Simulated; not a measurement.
# Ni4W, PBE: a self-consistent calculation at fixed positions

Program: an electronic-structure code (development build), plane waves with its own PAW datasets. The cell is strained, with displaced atoms. It was generated, and needn't be a real material.

## Input

Lengths are in Å, energies in eV and positions fractional. Keys for the starting density, mixing and convergence are left out.

```yaml
crystal:
  lattice:
    - [0.013725, -0.020021, 3.510433]
    - [2.828539, -2.913977, 1.782428]
    - [2.761733, 2.860896, -1.760293]
  atoms:
    - { symbol: Ni, position: [0.385863, 0.794363, 0.586514] }
    - { symbol: Ni, position: [0.199652, 0.39696, 0.805679] }
    - { symbol: Ni, position: [0.598196, 0.210036, 0.409844] }
    - { symbol: Ni, position: [0.779794, 0.605391, 0.190446] }
    - { symbol: W, position: [0.020342, 0.990166, 0.001124] }
kpoints:
  mp_grid: { grid: [6, 5, 5], shift: [0.5, 0.0, 0.0] }
magnetization:
  spin_polarized: false
scf:
  occupations: { method: fermi_dirac, width: 0.0299 }
  lower_state_search: "off"
hamiltonian:
  pseudopotentials: { kind: paw }
  xc: pbe
basis:
  ecutwfc: 420
```

## Result

- Free energy: -33744.0872 eV per cell, -6748.8174 eV per atom (its zero depends on the PAW datasets)
- Energy extrapolated to zero smearing: -33744.0803 eV per cell
- Valence electrons: 86
- k-points at the start of the run: 75
- Spin: not polarised

Electrons near each atom are the smooth valence density's integral over a sphere (radii in Å: Ni 1.38, W 1.40). The spheres may overlap, only waves up to 11 Å⁻¹ are summed, and the values aren't ionic charges.

| Atom | Electrons |
|---|---|
| Ni 1 | 18.26 |
| Ni 2 | 18.22 |
| Ni 3 | 18.21 |
| Ni 4 | 18.27 |
| W 5 | 12.80 |

Long-wave Fourier components of the smooth valence density, as the integral over the cell of the density times exp(-iG·r), in electrons:

| h k l | d, Å | Re | Im |
|---|---|---|---|
| 0 1 0 | 4.047 | -6.66 | 0.66 |
| 0 0 1 | 3.972 | -5.59 | -0.23 |
| 1 1 -1 | 3.012 | -6.89 | -0.62 |
| 1 1 0 | 2.983 | -3.50 | -1.32 |
| 1 0 0 | 2.982 | -7.39 | -1.57 |
| 1 0 -1 | 2.962 | -5.73 | -1.68 |
| 0 1 -1 | 2.877 | -8.18 | 0.74 |
| 0 1 1 | 2.795 | -4.98 | 0.45 |
| 1 2 -1 | 2.091 | -4.97 | 0.10 |
| 1 2 0 | 2.066 | 46.8 | 1.53 |
| 1 -1 0 | 2.064 | -4.75 | -1.28 |
| 1 1 -2 | 2.063 | 46.8 | 0.78 |
| 1 0 1 | 2.051 | 46.2 | 2.39 |
| 1 -1 -1 | 2.042 | 46.3 | 1.66 |

This state isn't known to be the ground state. Spin polarisation was switched off, and a magnetic state may lie much lower.
